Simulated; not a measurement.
# GeCl4, PBE: a self-consistent calculation at fixed positions

Program: an electronic-structure code (development build), plane waves with its own PAW datasets. The cell is a known structure type with other elements put in, then strained and with its atoms displaced. It was generated, and needn't be a real material.

## Input

Lengths are in Å, energies in eV and positions fractional. Keys for the starting density, mixing and convergence are left out.

```yaml
crystal:
  lattice:
    - [5.0233, -0.157719, 0.236738]
    - [-0.157719, 4.961917, -0.017382]
    - [0.236738, -0.017382, 5.198985]
  atoms:
    - { symbol: Ge, position: [0.040607, 0.031375, 0.955921] }
    - { symbol: Cl, position: [0.268395, 0.220311, 0.246695] }
    - { symbol: Cl, position: [0.697979, 0.764043, 0.304485] }
    - { symbol: Cl, position: [0.297577, 0.751687, 0.720025] }
    - { symbol: Cl, position: [0.783242, 0.211442, 0.761281] }
kpoints:
  mp_grid: { grid: [4, 4, 4], shift: [0.5, 0.0, 0.0] }
magnetization:
  spin_polarized: false
scf:
  occupations: { method: fermi_dirac, width: 0.0577 }
  lower_state_search: "off"
hamiltonian:
  pseudopotentials: { kind: paw }
  xc: pbe
basis:
  ecutwfc: 420
```

## Result

- Free energy: -8615.5526 eV per cell, -1723.1105 eV per atom (its zero depends on the PAW datasets)
- Energy extrapolated to zero smearing: -8615.5526 eV per cell
- Valence electrons: 42
- k-points at the start of the run: 32
- Spin: not polarised

Electrons near each atom are the smooth valence density's integral over a sphere (radii in Å: Ge 1.40, Cl 1.28). The spheres may overlap, only waves up to 11 Å⁻¹ are summed, and the values aren't ionic charges.

| Atom | Electrons |
|---|---|
| Ge 1 | 13.29 |
| Cl 2 | 6.19 |
| Cl 3 | 6.10 |
| Cl 4 | 6.16 |
| Cl 5 | 6.34 |

Long-wave Fourier components of the smooth valence density, as its integral over the cell times exp(-iG·r), in electrons:

| h k l | d, Å | Re | Im |
|---|---|---|---|
| 0 0 1 | 5.182 | 9.02 | 3.20 |
| 1 0 0 | 5.000 | 8.53 | -2.98 |
| 0 1 0 | 4.955 | 14.3 | -1.83 |
| 1 0 1 | 3.776 | 10.6 | 1.36 |
| 1 -1 0 | 3.635 | 10.4 | 3.04 |
| 0 1 -1 | 3.586 | 9.29 | -7.35 |
| 0 1 1 | 3.577 | 9.90 | -1.89 |
| 1 0 -1 | 3.443 | 9.75 | -7.01 |
| 1 1 0 | 3.414 | 8.91 | -6.85 |
| 1 -1 1 | 3.077 | 6.49 | -11.7 |
| 1 1 1 | 2.935 | 9.86 | 11.8 |
| 1 -1 -1 | 2.884 | 10.4 | 8.52 |
| 1 1 -1 | 2.774 | 7.60 | -17.6 |
| 0 0 2 | 2.591 | -2.68 | 5.66 |

This state isn't known to be the ground state.
